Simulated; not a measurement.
# Fe2O2Cl2, PBE +U: a self-consistent calculation at fixed positions

Program: an electronic-structure code (development build), plane waves with its own PAW datasets. The cell is strained, with displaced atoms. It was generated, and needn't be a real material.

## Input

Lengths are in Å, energies in eV and positions fractional. Keys for the starting density, mixing and convergence are left out.

```yaml
crystal:
  lattice:
    - [3.705632, -0.023287, 0.047913]
    - [-0.049369, 7.993157, 0.070716]
    - [0.042163, 0.029354, 3.276104]
  atoms:
    - { symbol: Fe, position: [0.010981, 0.048491, 0.50004] }
    - { symbol: Fe, position: [0.547215, 0.890433, 0.01232] }
    - { symbol: O, position: [0.997317, 0.90462, 0.965961] }
    - { symbol: O, position: [0.516228, 0.061265, 0.520735] }
    - { symbol: Cl, position: [0.027736, 0.29481, 0.006536] }
    - { symbol: Cl, position: [0.475183, 0.682835, 0.495541] }
kpoints:
  mp_grid: { grid: [5, 3, 6], shift: [0.5, 0.0, 0.0] }
magnetization:
  spin_polarized: true
scf:
  occupations: { method: fermi_dirac }
hamiltonian:
  pseudopotentials: { kind: paw }
  xc: pbe
  hubbard:
    projectors: all-electron-ortho-atomic
    sites: [{ species: Fe, l: d, u_eff: 1.65 }]
basis:
  ecutwfc: 420
```

## Result

- Free energy: -12252.4035 eV per cell, -2042.0672 eV per atom (its zero depends on the PAW datasets)
- Energy extrapolated to zero smearing: -12252.3634 eV per cell
- Valence electrons: 58
- k-points at the start of the run: 46
- Spin: collinear
- Total spin moment of the cell: about -1.3 μB

Electrons near each atom are the smooth valence density's integral over a sphere (radii in Å: Fe 1.40, O 0.95, Cl 1.28). The spheres may overlap, only waves up to 11 Å⁻¹ are summed, and the values aren't ionic charges. The spin moments are the program's own, from other spheres that don't overlap.

| Atom | Electrons | Spin moment, μB |
|---|---|---|
| Fe 1 | 16.24 | -3.25 |
| Fe 2 | 16.55 | 2.36 |
| O 3 | 5.85 | -0.06 |
| O 4 | 5.72 | -0.19 |
| Cl 5 | 6.12 | -0.21 |
| Cl 6 | 6.23 | 0.07 |

Long-wave Fourier components of the smooth valence density, as its integral over the cell times exp(-iG·r), in electrons:

| h k l | d, Å | Re | Im |
|---|---|---|---|
| 0 1 0 | 7.992 | 31.5 | 5.76 |
| 0 2 0 | 3.996 | 11.1 | 5.46 |
| 1 0 0 | 3.704 | 0.34 | 1.99 |
| 1 -1 0 | 3.377 | 4.95 | 16.7 |
| 1 1 0 | 3.345 | 0.02 | -10.9 |
| 0 0 1 | 3.275 | -0.05 | 0.41 |
| 0 1 1 | 3.050 | -1.87 | 8.73 |
| 0 1 -1 | 3.011 | -2.25 | 7.26 |
| 1 -2 0 | 2.734 | 8.14 | 6.82 |
| 1 2 0 | 2.700 | 1.41 | -4.66 |
| 0 3 0 | 2.664 | 7.01 | 2.23 |
| 0 2 1 | 2.556 | -7.92 | 26.1 |
| 0 2 -1 | 2.511 | -8.49 | 24.4 |
| 1 0 1 | 2.486 | -6.89 | 4.33 |

This state isn't known to be the ground state.
